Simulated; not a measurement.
# Fe2Ti4O10, revPBE: a self-consistent calculation at fixed positions

Program: an electronic-structure code (development build), plane waves with its own PAW datasets. The cell is strained, with displaced atoms. It was generated, and needn't be a real material.

## Input

Lengths are in Å, energies in eV and positions fractional. Keys for the starting density, mixing and convergence are left out.

```yaml
crystal:
  lattice:
    - [3.696503, -0.086355, -0.108308]
    - [1.961047, -5.0108, 0.003812]
    - [0.291043, 0.119252, -9.905608]
  atoms:
    - { symbol: Fe, position: [0.190383, 0.602808, 0.741273] }
    - { symbol: Fe, position: [0.804557, 0.380627, 0.241285] }
    - { symbol: Ti, position: [0.118992, 0.742946, 0.447917] }
    - { symbol: Ti, position: [0.878503, 0.267147, 0.925148] }
    - { symbol: Ti, position: [0.882847, 0.262113, 0.560327] }
    - { symbol: Ti, position: [0.145084, 0.715081, 0.061208] }
    - { symbol: O, position: [0.753822, 0.423163, 0.756908] }
    - { symbol: O, position: [0.226416, 0.576491, 0.247381] }
    - { symbol: O, position: [0.037811, 0.90388, 0.88107] }
    - { symbol: O, position: [0.943827, 0.101639, 0.385456] }
    - { symbol: O, position: [0.955537, 0.09176, 0.108839] }
    - { symbol: O, position: [0.027613, 0.925812, 0.613621] }
    - { symbol: O, position: [0.316007, 0.369237, 0.943815] }
    - { symbol: O, position: [0.68251, 0.646806, 0.441074] }
    - { symbol: O, position: [0.688961, 0.605535, 0.062954] }
    - { symbol: O, position: [0.296502, 0.35509, 0.562299] }
kpoints:
  mp_grid: { grid: [5, 4, 2], shift: [0.5, 0.5, 0.5] }
magnetization:
  spin_polarized: false
scf:
  occupations: { method: cold, width: 0.0219 }
  lower_state_search: "off"
hamiltonian:
  pseudopotentials: { kind: paw }
  xc: revpbe
basis:
  ecutwfc: 420
```

## Result

- Free energy: -24677.0557 eV per cell, -1542.3160 eV per atom (its zero depends on the PAW datasets)
- Energy extrapolated to zero smearing: -24677.0553 eV per cell
- Valence electrons: 140
- k-points at the start of the run: 20
- Spin: not polarised

Electrons near each atom are the smooth valence density's integral over a sphere (radii in Å: Fe 1.40, Ti 1.40, O 0.95). The spheres may overlap, only waves up to 11 Å⁻¹ are summed, and the values aren't ionic charges.

| Atom | Electrons |
|---|---|
| Fe 1 | 15.79 |
| Fe 2 | 15.85 |
| Ti 3 | 12.02 |
| Ti 4 | 12.16 |
| Ti 5 | 12.43 |
| Ti 6 | 11.91 |
| O 7 | 5.76 |
| O 8 | 5.69 |
| O 9 | 5.72 |
| O 10 | 5.74 |
| O 11 | 5.72 |
| O 12 | 5.81 |
| O 13 | 5.79 |
| O 14 | 5.76 |
| O 15 | 5.80 |
| O 16 | 5.80 |

Long-wave Fourier components of the smooth valence density, as its integral over the cell times exp(-iG·r), in electrons:

| h k l | d, Å | Re | Im |
|---|---|---|---|
| 0 0 1 | 9.890 | -0.24 | 1.54 |
| 0 1 0 | 4.962 | -31.2 | -2.56 |
| 0 0 2 | 4.945 | 7.46 | -2.80 |
| 0 1 -1 | 4.482 | -2.94 | -1.16 |
| 0 1 1 | 4.390 | -3.67 | -1.20 |
| 0 1 -2 | 3.549 | 17.2 | -1.31 |
| 1 1 0 | 3.512 | 42.1 | 0.23 |
| 0 1 2 | 3.459 | 17.9 | 4.31 |
| 1 0 0 | 3.406 | 42.8 | 0.20 |
| 1 1 1 | 3.360 | -13.3 | -1.63 |
| 0 0 3 | 3.297 | -3.84 | 0.59 |
| 1 0 1 | 3.285 | 12.6 | 1.76 |
| 1 1 -1 | 3.261 | 16.0 | -0.06 |
| 1 0 -1 | 3.159 | -15.7 | -1.05 |

This state isn't known to be the ground state.
